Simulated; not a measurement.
# IrC6N6K2, a composed functional: a self-consistent calculation at fixed positions

Program: an electronic-structure code (development build), plane waves with its own PAW datasets. The cell is a known structure type with other elements put in, at an estimated volume. It was generated, and needn't be a real material.

## Input

Lengths are in Å, energies in eV and positions fractional. Keys for the starting density, mixing and convergence are left out.

```yaml
crystal:
  lattice:
    - [3.736573, 6.471931, 0.0]
    - [-3.736573, 6.471931, 0.0]
    - [0.0, 0.0, 6.733695]
  atoms:
    - { symbol: Ir, position: [0.0, 0.0, 0.0] }
    - { symbol: C, position: [0.2222, 0.0, 0.1748] }
    - { symbol: C, position: [0.7778, 0.2222, 0.1748] }
    - { symbol: C, position: [0.0, 0.7778, 0.1748] }
    - { symbol: C, position: [0.7778, 0.0, 0.8252] }
    - { symbol: C, position: [0.0, 0.2222, 0.8252] }
    - { symbol: C, position: [0.2222, 0.7778, 0.8252] }
    - { symbol: "N", position: [0.346, 0.0, 0.2753] }
    - { symbol: "N", position: [0.654, 0.346, 0.2753] }
    - { symbol: "N", position: [0.0, 0.654, 0.2753] }
    - { symbol: "N", position: [0.654, 0.0, 0.7247] }
    - { symbol: "N", position: [0.0, 0.346, 0.7247] }
    - { symbol: "N", position: [0.346, 0.654, 0.7247] }
    - { symbol: K, position: [0.33333, 0.33334, 0.5] }
    - { symbol: K, position: [0.66667, 0.66666, 0.5] }
kpoints:
  mp_grid: { grid: [3, 3, 3], shift: [0.0, 0.0, 0.5] }
magnetization:
  spin_polarized: false
scf:
  occupations: { method: fermi_dirac }
  lower_state_search: "off"
hamiltonian:
  pseudopotentials: { kind: paw }
  xc: { exchange: r2scan, correlation: pbe }
basis:
  ecutwfc: 500
```

## Result

- Free energy: -18850.5042 eV per cell, -1256.7003 eV per atom (its zero depends on the PAW datasets)
- Energy extrapolated to zero smearing: -18850.3745 eV per cell
- Valence electrons: 89
- k-points at the start of the run: 7
- Spin: not polarised

Electrons near each atom are the smooth valence density's integral over a sphere (radii in Å: Ir 1.40, C 1.06, N 1.02, K 1.40). The spheres may overlap, only waves up to 11 Å⁻¹ are summed, and the values aren't ionic charges.

| Atom | Electrons |
|---|---|
| Ir 1 | 16.59 |
| C 2 | 4.74 |
| C 3 | 4.74 |
| C 4 | 4.74 |
| C 5 | 4.74 |
| C 6 | 4.74 |
| C 7 | 4.74 |
| N 8 | 5.35 |
| N 9 | 5.35 |
| N 10 | 5.35 |
| N 11 | 5.35 |
| N 12 | 5.35 |
| N 13 | 5.35 |
| K 14 | 7.82 |
| K 15 | 7.82 |

Long-wave Fourier components of the smooth valence density, as its integral over the cell times exp(-iG·r), in electrons:

| h k l | d, Å | Re | Im |
|---|---|---|---|
| 0 0 1 | 6.734 | 4.72 | 0.00 |
| 0 1 0 | 6.472 | 15.3 | 0.00 |
| 1 1 0 | 6.472 | 15.3 | 0.00 |
| 1 0 0 | 6.472 | 15.3 | 0.00 |
| 0 1 1 | 4.666 | 24.0 | 0.00 |
| 0 1 -1 | 4.666 | 24.0 | 0.00 |
| 1 0 1 | 4.666 | 24.0 | 0.00 |
| 1 0 -1 | 4.666 | 24.0 | 0.00 |
| 1 1 1 | 4.666 | 24.0 | 0.00 |
| 1 1 -1 | 4.666 | 24.0 | 0.00 |
| 2 1 0 | 3.737 | 8.73 | 0.00 |
| 1 2 0 | 3.737 | 8.73 | 0.00 |
| 1 -1 0 | 3.737 | 8.73 | 0.00 |
| 0 0 2 | 3.367 | -7.70 | 0.00 |

This state isn't known to be the ground state.
